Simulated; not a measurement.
# Y2Rh2Mn2Ti2As2, a composed functional: a self-consistent calculation at fixed positions

Program: an electronic-structure code (development build), plane waves with its own PAW datasets. The cell is a stack of two films. It was generated, and needn't be a real material.

## Input

Lengths are in Å, energies in eV and positions fractional. Keys for the starting density, mixing and convergence are left out.

```yaml
crystal:
  lattice:
    - [3.615504, -0.059638, 0.028201]
    - [-0.071485, 4.184033, 0.061837]
    - [0.097459, 0.178286, 12.396942]
  atoms:
    - { symbol: "Y", position: [0.644425, 0.210162, 0.105471] }
    - { symbol: "Y", position: [0.662625, 0.676711, 0.302653] }
    - { symbol: Rh, position: [0.176164, 0.738074, 0.117348] }
    - { symbol: Rh, position: [0.181395, 0.230062, 0.31869] }
    - { symbol: Mn, position: [0.075113, 0.866925, 0.884396] }
    - { symbol: Mn, position: [0.076529, 0.909138, 0.517338] }
    - { symbol: Ti, position: [0.09481, 0.39043, 0.704207] }
    - { symbol: Ti, position: [0.59205, 0.883092, 0.712277] }
    - { symbol: As, position: [0.598103, 0.403064, 0.566998] }
    - { symbol: As, position: [0.55342, 0.415242, 0.842523] }
kpoints:
  mp_grid: { grid: [5, 4, 2], shift: [0.5, 0.0, 0.0] }
magnetization:
  spin_polarized: false
scf:
  occupations: { method: gaussian, width: 0.0251 }
  lower_state_search: "off"
hamiltonian:
  pseudopotentials: { kind: paw }
  xc:
    exchange: { pbe: { weight: 1.0, kappa: 0.863, mu: 0.1313 } }
    correlation: pbesol
basis:
  ecutwfc: 420
```

## Result

- Free energy: -42623.9341 eV per cell, -4262.3934 eV per atom (its zero depends on the PAW datasets)
- Energy extrapolated to zero smearing: -42623.9308 eV per cell
- Valence electrons: 140
- k-points at the start of the run: 22
- Spin: not polarised

Electrons near each atom are the smooth valence density's integral over a sphere (radii in Å: Y 1.40, Rh 1.40, Mn 1.40, Ti 1.40, As 1.40). The spheres may overlap, only waves up to 11 Å⁻¹ are summed, and the values aren't ionic charges.

| Atom | Electrons |
|---|---|
| Y 1 | 9.05 |
| Y 2 | 9.15 |
| Rh 3 | 16.34 |
| Rh 4 | 16.29 |
| Mn 5 | 14.17 |
| Mn 6 | 14.11 |
| Ti 7 | 11.33 |
| Ti 8 | 11.07 |
| As 9 | 14.21 |
| As 10 | 14.30 |

Long-wave Fourier components of the smooth valence density, as its integral over the cell times exp(-iG·r), in electrons:

| h k l | d, Å | Re | Im |
|---|---|---|---|
| 0 0 1 | 12.392 | -4.77 | 9.44 |
| 0 0 2 | 6.196 | -13.0 | -4.38 |
| 0 1 0 | 4.181 | -2.68 | 2.68 |
| 0 0 3 | 4.131 | -13.2 | 4.99 |
| 0 1 1 | 3.998 | -0.01 | 5.96 |
| 0 1 -1 | 3.926 | 1.10 | 16.0 |
| 1 0 0 | 3.614 | 4.13 | -12.3 |
| 0 1 2 | 3.514 | 14.3 | 10.6 |
| 1 0 1 | 3.485 | -11.1 | -11.0 |
| 1 0 -1 | 3.454 | 10.3 | 3.94 |
| 0 1 -2 | 3.419 | 4.25 | 4.51 |
| 1 0 2 | 3.144 | 11.6 | 4.41 |
| 1 0 -2 | 3.099 | 4.09 | -4.05 |
| 0 0 4 | 3.098 | -17.4 | -27.6 |

This state isn't known to be the ground state.
